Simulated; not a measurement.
# Cd4As6I2, r2SCAN: a self-consistent calculation at fixed positions

Program: an electronic-structure code (development build), plane waves with its own PAW datasets. The cell is a known structure type with other elements put in, at an estimated volume. It was generated, and needn't be a real material.

## Input

Lengths are in Å, energies in eV and positions fractional. Keys for the starting density, mixing and convergence are left out.

```yaml
crystal:
  lattice:
    - [4.250732, 4.813337, 0.0]
    - [4.250732, -4.813337, 0.0]
    - [1.319403, 0.0, -7.63856]
  atoms:
    - { symbol: Cd, position: [0.141, 0.859, 0.0] }
    - { symbol: Cd, position: [0.859, 0.141, 0.5] }
    - { symbol: Cd, position: [0.645, 0.355, 0.931] }
    - { symbol: Cd, position: [0.355, 0.645, 0.431] }
    - { symbol: As, position: [0.19, 0.104, 0.676] }
    - { symbol: As, position: [0.104, 0.19, 0.176] }
    - { symbol: As, position: [0.032, 0.452, 0.96] }
    - { symbol: As, position: [0.452, 0.032, 0.46] }
    - { symbol: As, position: [0.432, 0.344, 0.239] }
    - { symbol: As, position: [0.344, 0.432, 0.739] }
    - { symbol: I, position: [0.614, 0.866, 0.94] }
    - { symbol: I, position: [0.866, 0.614, 0.44] }
kpoints:
  mp_grid: { grid: [3, 3, 3], shift: [0.0, 0.0, 0.5] }
magnetization:
  spin_polarized: false
scf:
  occupations: { method: gaussian, width: 0.0112 }
  lower_state_search: "off"
hamiltonian:
  pseudopotentials: { kind: paw }
  xc: r2scan
basis:
  ecutwfc: 500
```

## Result

- Free energy: -77319.3456 eV per cell, -6443.2788 eV per atom (its zero depends on the PAW datasets)
- Energy extrapolated to zero smearing: -77319.3456 eV per cell
- Valence electrons: 204
- k-points at the start of the run: 10
- Spin: not polarised

Electrons near each atom are the smooth valence density's integral over a sphere (radii in Å: Cd 1.40, As 1.40, I 1.40). The spheres may overlap, only waves up to 11 Å⁻¹ are summed, and the values aren't ionic charges.

| Atom | Electrons |
|---|---|
| Cd 1 | 18.68 |
| Cd 2 | 18.68 |
| Cd 3 | 18.78 |
| Cd 4 | 18.78 |
| As 5 | 14.24 |
| As 6 | 14.24 |
| As 7 | 14.19 |
| As 8 | 14.19 |
| As 9 | 14.20 |
| As 10 | 14.20 |
| I 11 | 15.11 |
| I 12 | 15.11 |

Long-wave Fourier components of the smooth valence density, as the integral over the cell of the density times exp(-iG·r), in electrons:

| h k l | d, Å | Re | Im |
|---|---|---|---|
| 0 1 0 | 6.320 | -4.35 | -23.3 |
| 1 0 0 | 6.320 | -4.35 | -23.3 |
| 0 1 1 | 5.209 | -5.54 | 1.23 |
| 1 0 1 | 5.209 | 5.54 | -1.23 |
| 1 -1 0 | 4.813 | 5.58 | 0.00 |
| 0 1 -1 | 4.588 | -9.70 | -1.68 |
| 1 0 -1 | 4.588 | 9.70 | 1.68 |
| 1 1 0 | 4.189 | 12.2 | -5.05 |
| 1 -1 1 | 4.072 | -0.70 | -19.9 |
| 1 -1 -1 | 4.072 | 0.70 | -19.9 |
| 0 0 2 | 3.819 | 51.9 | 29.4 |
| 0 1 2 | 3.472 | -8.91 | 8.14 |
| 1 0 2 | 3.472 | -8.91 | 8.14 |
| 0 2 0 | 3.160 | 4.04 | 2.12 |

This state isn't known to be the ground state.
